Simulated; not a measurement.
# Li4Sn2Zn2, r2SCAN: a self-consistent calculation at fixed positions

Program: an electronic-structure code (development build), plane waves with its own PAW datasets. The cell is strained, with displaced atoms. It was generated, and needn't be a real material.

## Input

Lengths are in Å, energies in eV and positions fractional. Keys for the starting density, mixing and convergence are left out.

```yaml
crystal:
  lattice:
    - [-3.428177, -0.032781, 3.421978]
    - [3.473319, -0.003705, 3.467119]
    - [0.029075, 6.852011, -0.036486]
  atoms:
    - { symbol: Li, position: [0.996589, 0.512065, 0.244206] }
    - { symbol: Li, position: [0.485944, 0.998384, 0.768013] }
    - { symbol: Li, position: [0.000602, 0.494734, 0.754921] }
    - { symbol: Li, position: [0.490147, 0.99922, 0.241697] }
    - { symbol: Sn, position: [0.007578, 0.988944, 0.991934] }
    - { symbol: Sn, position: [0.495339, 0.488896, 0.505834] }
    - { symbol: Zn, position: [0.998683, 0.97145, 0.501252] }
    - { symbol: Zn, position: [0.50401, 0.534098, 0.999947] }
kpoints:
  mp_grid: { grid: [4, 4, 3], shift: [0.0, 0.5, 0.5] }
magnetization:
  spin_polarized: false
scf:
  occupations: { method: cold, width: 0.2259 }
  lower_state_search: "off"
hamiltonian:
  pseudopotentials: { kind: paw }
  xc: r2scan
basis:
  ecutwfc: 500
```

## Result

- Free energy: -19550.5945 eV per cell, -2443.8243 eV per atom (its zero depends on the PAW datasets)
- Energy extrapolated to zero smearing: -19550.5937 eV per cell
- Valence electrons: 64
- k-points at the start of the run: 24
- Spin: not polarised

Electrons near each atom are the smooth valence density's integral over a sphere (radii in Å: Li 1.40, Sn 1.40, Zn 1.40). The spheres may overlap, only waves up to 11 Å⁻¹ are summed, and the values aren't ionic charges.

| Atom | Electrons |
|---|---|
| Li 1 | 2.56 |
| Li 2 | 2.61 |
| Li 3 | 2.59 |
| Li 4 | 2.57 |
| Sn 5 | 12.19 |
| Sn 6 | 12.13 |
| Zn 7 | 10.91 |
| Zn 8 | 10.94 |

Long-wave Fourier components of the smooth valence density, as its integral over the cell times exp(-iG·r), in electrons:

| h k l | d, Å | Re | Im |
|---|---|---|---|
| 0 0 1 | 6.851 | 0.61 | 1.16 |
| 0 1 0 | 4.908 | 0.09 | 4.17 |
| 1 0 0 | 4.843 | 0.01 | -0.82 |
| 0 1 -1 | 3.993 | 1.12 | 1.53 |
| 0 1 1 | 3.987 | 1.53 | 1.92 |
| 1 0 -1 | 3.981 | 0.44 | -0.28 |
| 1 0 1 | 3.930 | 0.68 | 0.18 |
| 1 -1 0 | 3.450 | 28.1 | -1.67 |
| 1 1 0 | 3.444 | 27.9 | 0.36 |
| 0 0 2 | 3.426 | 28.3 | 0.34 |
| 1 -1 -1 | 3.092 | -0.37 | 1.62 |
| 1 1 -1 | 3.091 | -0.66 | -5.12 |
| 1 -1 1 | 3.071 | -0.65 | 3.20 |
| 1 1 1 | 3.064 | -0.32 | -3.49 |

This state isn't known to be the ground state.
